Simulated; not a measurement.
# RbDyCs2F6, r2SCAN: a self-consistent calculation at fixed positions

Program: an electronic-structure code (development build), plane waves with its own PAW datasets. The cell is strained, with displaced atoms. It was generated, and needn't be a real material.

## Input

Lengths are in Å, energies in eV and positions fractional. Keys for the starting density, mixing and convergence are left out.

```yaml
crystal:
  lattice:
    - [-0.281105, 4.853082, 4.91557]
    - [4.71729, 0.00954, 4.624925]
    - [4.954206, 4.799352, -0.227375]
  atoms:
    - { symbol: Rb, position: [0.503605, 0.506253, 0.510242] }
    - { symbol: Dy, position: [0.982452, 0.991983, 0.026456] }
    - { symbol: Cs, position: [0.264506, 0.244938, 0.234435] }
    - { symbol: Cs, position: [0.756325, 0.779275, 0.729304] }
    - { symbol: F, position: [0.758957, 0.237961, 0.223041] }
    - { symbol: F, position: [0.218078, 0.769249, 0.208919] }
    - { symbol: F, position: [0.19842, 0.777578, 0.799114] }
    - { symbol: F, position: [0.803532, 0.179019, 0.815413] }
    - { symbol: F, position: [0.245866, 0.223746, 0.758941] }
    - { symbol: F, position: [0.760696, 0.778543, 0.24179] }
kpoints:
  mp_grid: { grid: [3, 4, 3], shift: [0.5, 0.0, 0.0] }
magnetization:
  spin_polarized: true
scf:
  occupations: { method: fermi_dirac }
hamiltonian:
  pseudopotentials: { kind: paw }
  xc: r2scan
basis:
  ecutwfc: 500
```

## Result

- Free energy: -30143.0963 eV per cell, -3014.3096 eV per atom (its zero depends on the PAW datasets)
- Energy extrapolated to zero smearing: -30143.0960 eV per cell
- Valence electrons: 89
- k-points at the start of the run: 19
- Spin: collinear
- Total spin moment of the cell: about 5.0 μB

Electrons near each atom are the smooth valence density's integral over a sphere (radii in Å: Rb 1.40, Dy 1.40, Cs 1.40, F 0.96). The spheres may overlap, only waves up to 11 Å⁻¹ are summed, and the values aren't ionic charges. The spin moments are the program's own, from other spheres that don't overlap.

| Atom | Electrons | Spin moment, μB |
|---|---|---|
| Rb 1 | 7.49 | 0.00 |
| Dy 2 | 18.32 | 4.76 |
| Cs 3 | 6.66 | 0.00 |
| Cs 4 | 6.67 | 0.00 |
| F 5 | 6.73 | 0.00 |
| F 6 | 6.77 | 0.02 |
| F 7 | 6.73 | 0.01 |
| F 8 | 6.83 | 0.02 |
| F 9 | 6.70 | 0.00 |
| F 10 | 6.75 | 0.00 |

Long-wave Fourier components of the smooth valence density, as its integral over the cell times exp(-iG·r), in electrons:

| h k l | d, Å | Re | Im |
|---|---|---|---|
| 1 0 0 | 5.882 | 16.2 | 2.02 |
| 0 0 1 | 5.796 | 17.8 | -2.90 |
| 1 1 1 | 5.457 | 17.8 | 0.75 |
| 0 1 0 | 5.441 | 18.8 | 1.50 |
| 0 1 1 | 4.955 | 25.1 | -0.47 |
| 1 1 0 | 4.864 | 24.4 | 6.47 |
| 1 0 1 | 4.821 | 26.8 | 0.10 |
| 1 0 -1 | 3.668 | 16.1 | 0.66 |
| 1 -1 0 | 3.469 | 17.1 | 1.06 |
| 2 1 1 | 3.445 | 16.4 | 2.84 |
| 1 1 2 | 3.442 | 17.4 | -1.89 |
| 0 1 -1 | 3.403 | 16.3 | -0.32 |
| 1 2 1 | 3.303 | 14.3 | 1.98 |
| 1 -1 -1 | 3.076 | 4.70 | 0.58 |

This state isn't known to be the ground state. An open f shell has many self-consistent states, and a run often ends in a higher one.
